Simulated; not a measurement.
# Al6Si2Na6, a composed functional: a self-consistent calculation at fixed positions

Program: an electronic-structure code (development build), plane waves with its own PAW datasets. The cell is a known structure type with other elements put in, then strained and with its atoms displaced. It was generated, and needn't be a real material.

## Input

Lengths are in Å, energies in eV and positions fractional. Keys for the starting density, mixing and convergence are left out.

```yaml
crystal:
  lattice:
    - [3.866656, 5.634727, 0.068556]
    - [3.941526, -5.687781, 0.029977]
    - [3.226684, -0.04487, -6.427238]
  atoms:
    - { symbol: Al, position: [0.661117, 0.645711, 0.121457] }
    - { symbol: Al, position: [0.359833, 0.375057, 0.880264] }
    - { symbol: Si, position: [0.891793, 0.876808, 0.140449] }
    - { symbol: Si, position: [0.117836, 0.105328, 0.864729] }
    - { symbol: Na, position: [0.498584, 0.997394, 0.998967] }
    - { symbol: Na, position: [0.994343, 0.492273, 0.00351] }
    - { symbol: Na, position: [0.782283, 0.787975, 0.677417] }
    - { symbol: Na, position: [0.201222, 0.198388, 0.331493] }
    - { symbol: Na, position: [0.34472, 0.670987, 0.476496] }
    - { symbol: Na, position: [0.664998, 0.336849, 0.509467] }
    - { symbol: Al, position: [0.053399, 0.752084, 0.296103] }
    - { symbol: Al, position: [0.233829, 0.941498, 0.720793] }
    - { symbol: Al, position: [0.94854, 0.259487, 0.697853] }
    - { symbol: Al, position: [0.744587, 0.052141, 0.304651] }
kpoints:
  mp_grid: { grid: [3, 3, 3], shift: [0.0, 0.0, 0.0] }
magnetization:
  spin_polarized: false
scf:
  occupations: { method: gaussian, width: 0.0508 }
  lower_state_search: "off"
hamiltonian:
  pseudopotentials: { kind: paw }
  xc: { exchange: b88, correlation: vwn5 }
basis:
  ecutwfc: 420
```

## Result

- Free energy: -13611.1542 eV per cell, -972.2253 eV per atom (its zero depends on the PAW datasets)
- Energy extrapolated to zero smearing: -13611.1461 eV per cell
- Valence electrons: 80
- k-points at the start of the run: 14
- Spin: not polarised

Electrons near each atom are the smooth valence density's integral over a sphere (radii in Å: Al 1.40, Si 1.40, Na 1.40). The spheres may overlap, only waves up to 11 Å⁻¹ are summed, and the values aren't ionic charges.

| Atom | Electrons |
|---|---|
| Al 1 | 2.50 |
| Al 2 | 2.27 |
| Si 3 | 4.61 |
| Si 4 | 4.49 |
| Na 5 | 8.39 |
| Na 6 | 8.41 |
| Na 7 | 8.40 |
| Na 8 | 8.38 |
| Na 9 | 8.45 |
| Na 10 | 8.44 |
| Al 11 | 2.38 |
| Al 12 | 2.40 |
| Al 13 | 2.18 |
| Al 14 | 2.16 |

Long-wave Fourier components of the smooth valence density, as its integral over the cell times exp(-iG·r), in electrons:

| h k l | d, Å | Re | Im |
|---|---|---|---|
| 0 0 1 | 6.467 | -2.88 | -0.65 |
| 0 1 0 | 5.991 | 2.01 | 0.68 |
| 1 0 0 | 5.944 | 1.56 | 0.69 |
| 1 -1 0 | 5.661 | -0.41 | -0.26 |
| 0 1 1 | 5.563 | 1.00 | 0.21 |
| 1 0 1 | 5.492 | -0.95 | -0.66 |
| 1 -1 -1 | 4.275 | -10.3 | -0.97 |
| 1 -1 1 | 4.245 | -8.64 | 0.19 |
| 1 1 1 | 3.877 | -24.7 | -0.29 |
| 0 1 -1 | 3.747 | 12.2 | 0.15 |
| 1 0 -1 | 3.746 | 15.4 | 0.43 |
| 1 1 0 | 3.511 | -10.6 | -2.60 |
| 0 1 2 | 3.438 | 0.59 | -0.44 |
| 1 0 2 | 3.414 | 5.52 | -0.67 |

This state isn't known to be the ground state.
